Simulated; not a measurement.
# Ge2CaZr2, PBE: a self-consistent calculation at fixed positions

Program: an electronic-structure code (development build), plane waves with its own PAW datasets. The cell is a known structure type with other elements put in, at an estimated volume. It was generated, and needn't be a real material.

## Input

Lengths are in Å, energies in eV and positions fractional. Keys for the starting density, mixing and convergence are left out.

```yaml
crystal:
  lattice:
    - [0.0, 4.251994, 0.0]
    - [4.251994, 0.0, 0.0]
    - [2.125997, 2.125997, -5.479113]
  atoms:
    - { symbol: Ge, position: [0.386, 0.386, 0.228] }
    - { symbol: Ge, position: [0.614, 0.614, 0.772] }
    - { symbol: Ca, position: [0.0, 0.0, 0.0] }
    - { symbol: Zr, position: [0.75, 0.25, 0.5] }
    - { symbol: Zr, position: [0.25, 0.75, 0.5] }
kpoints:
  mp_grid: { grid: [5, 5, 4], shift: [0.0, 0.0, 0.0] }
magnetization:
  spin_polarized: false
scf:
  occupations: { method: cold, width: 0.0843 }
  lower_state_search: "off"
hamiltonian:
  pseudopotentials: { kind: paw }
  xc: pbe
basis:
  ecutwfc: 420
```

## Result

- Free energy: -18775.7956 eV per cell, -3755.1591 eV per atom (its zero depends on the PAW datasets)
- Energy extrapolated to zero smearing: -18775.7964 eV per cell
- Valence electrons: 62
- k-points at the start of the run: 33
- Spin: not polarised

Electrons near each atom are the smooth valence density's integral over a sphere (radii in Å: Ge 1.40, Ca 1.40, Zr 1.40). The spheres may overlap, only waves up to 11 Å⁻¹ are summed, and the values aren't ionic charges.

| Atom | Electrons |
|---|---|
| Ge 1 | 13.46 |
| Ge 2 | 13.46 |
| Ca 3 | 8.54 |
| Zr 4 | 10.41 |
| Zr 5 | 10.41 |

Long-wave Fourier components of the smooth valence density, as its integral over the cell times exp(-iG·r), in electrons:

| h k l | d, Å | Re | Im |
|---|---|---|---|
| 0 0 1 | 5.479 | -7.59 | 0.00 |
| 0 1 0 | 3.964 | -9.91 | 0.00 |
| 0 1 1 | 3.964 | -9.91 | 0.00 |
| 1 0 0 | 3.964 | -9.91 | 0.00 |
| 1 0 1 | 3.964 | -9.91 | 0.00 |
| 1 1 1 | 3.007 | 13.3 | 0.00 |
| 1 -1 0 | 3.007 | 13.3 | 0.00 |
| 0 1 2 | 2.771 | 15.4 | 0.00 |
| 0 1 -1 | 2.771 | 15.4 | 0.00 |
| 1 0 2 | 2.771 | 15.4 | 0.00 |
| 1 0 -1 | 2.771 | 15.4 | 0.00 |
| 0 0 2 | 2.740 | -2.01 | 0.00 |
| 1 1 0 | 2.636 | 17.4 | 0.00 |
| 1 1 2 | 2.636 | 17.4 | 0.00 |

This state isn't known to be the ground state.
